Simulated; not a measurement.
# RbNbO3, PBE: a self-consistent calculation at fixed positions

Program: an electronic-structure code (development build), plane waves with its own PAW datasets. The cell is disordered. It was generated, and needn't be a real material.

## Input

Lengths are in Å, energies in eV and positions fractional. Keys for the starting density, mixing and convergence are left out.

```yaml
crystal:
  lattice:
    - [4.832876, -0.558227, -0.565509]
    - [-0.262071, 3.837457, -0.259238]
    - [-0.128143, 0.763437, 3.96692]
  atoms:
    - { symbol: Rb, position: [0.571968, 0.508725, 0.473905] }
    - { symbol: Nb, position: [0.178804, 0.878764, 0.809104] }
    - { symbol: O, position: [0.057317, 0.575923, 0.282117] }
    - { symbol: O, position: [0.883163, 0.18089, 0.214432] }
    - { symbol: O, position: [0.760702, 0.999507, 0.862005] }
kpoints:
  mp_grid: { grid: [4, 5, 5], shift: [0.5, 0.5, 0.5] }
magnetization:
  spin_polarized: false
scf:
  occupations: { method: fermi_dirac }
  lower_state_search: "off"
hamiltonian:
  pseudopotentials: { kind: paw }
  xc: pbe
basis:
  ecutwfc: 420
```

## Result

- Free energy: -9513.3610 eV per cell, -1902.6722 eV per atom (its zero depends on the PAW datasets)
- Energy extrapolated to zero smearing: -9513.2832 eV per cell
- Valence electrons: 40
- k-points at the start of the run: 50
- Spin: not polarised

Electrons near each atom are the smooth valence density's integral over a sphere (radii in Å: Rb 1.40, Nb 1.40, O 0.95). The spheres may overlap, only waves up to 11 Å⁻¹ are summed, and the values aren't ionic charges.

| Atom | Electrons |
|---|---|
| Rb 1 | 7.66 |
| Nb 2 | 10.98 |
| O 3 | 5.56 |
| O 4 | 5.48 |
| O 5 | 5.54 |

Long-wave Fourier components of the smooth valence density, as the integral over the cell of the density times exp(-iG·r), in electrons:

| h k l | d, Å | Re | Im |
|---|---|---|---|
| 1 0 0 | 4.771 | 7.75 | 1.14 |
| 0 0 1 | 3.966 | 0.93 | 1.13 |
| 0 1 0 | 3.779 | 3.15 | 3.88 |
| 1 0 -1 | 3.300 | 1.02 | 3.15 |
| 1 -1 0 | 3.216 | -3.52 | -0.26 |
| 0 1 1 | 2.881 | 3.64 | 10.3 |
| 1 0 1 | 2.850 | 8.12 | -3.73 |
| 1 1 0 | 2.761 | 10.2 | 1.93 |
| 1 -1 -1 | 2.757 | -8.53 | -0.27 |
| 0 1 -1 | 2.611 | 13.7 | -9.16 |
| 2 0 0 | 2.385 | -2.03 | -4.70 |
| 1 -1 1 | 2.300 | 1.91 | 5.08 |
| 1 1 -1 | 2.281 | 0.55 | -1.05 |
| 1 1 1 | 2.251 | 0.43 | 4.89 |

This state isn't known to be the ground state.
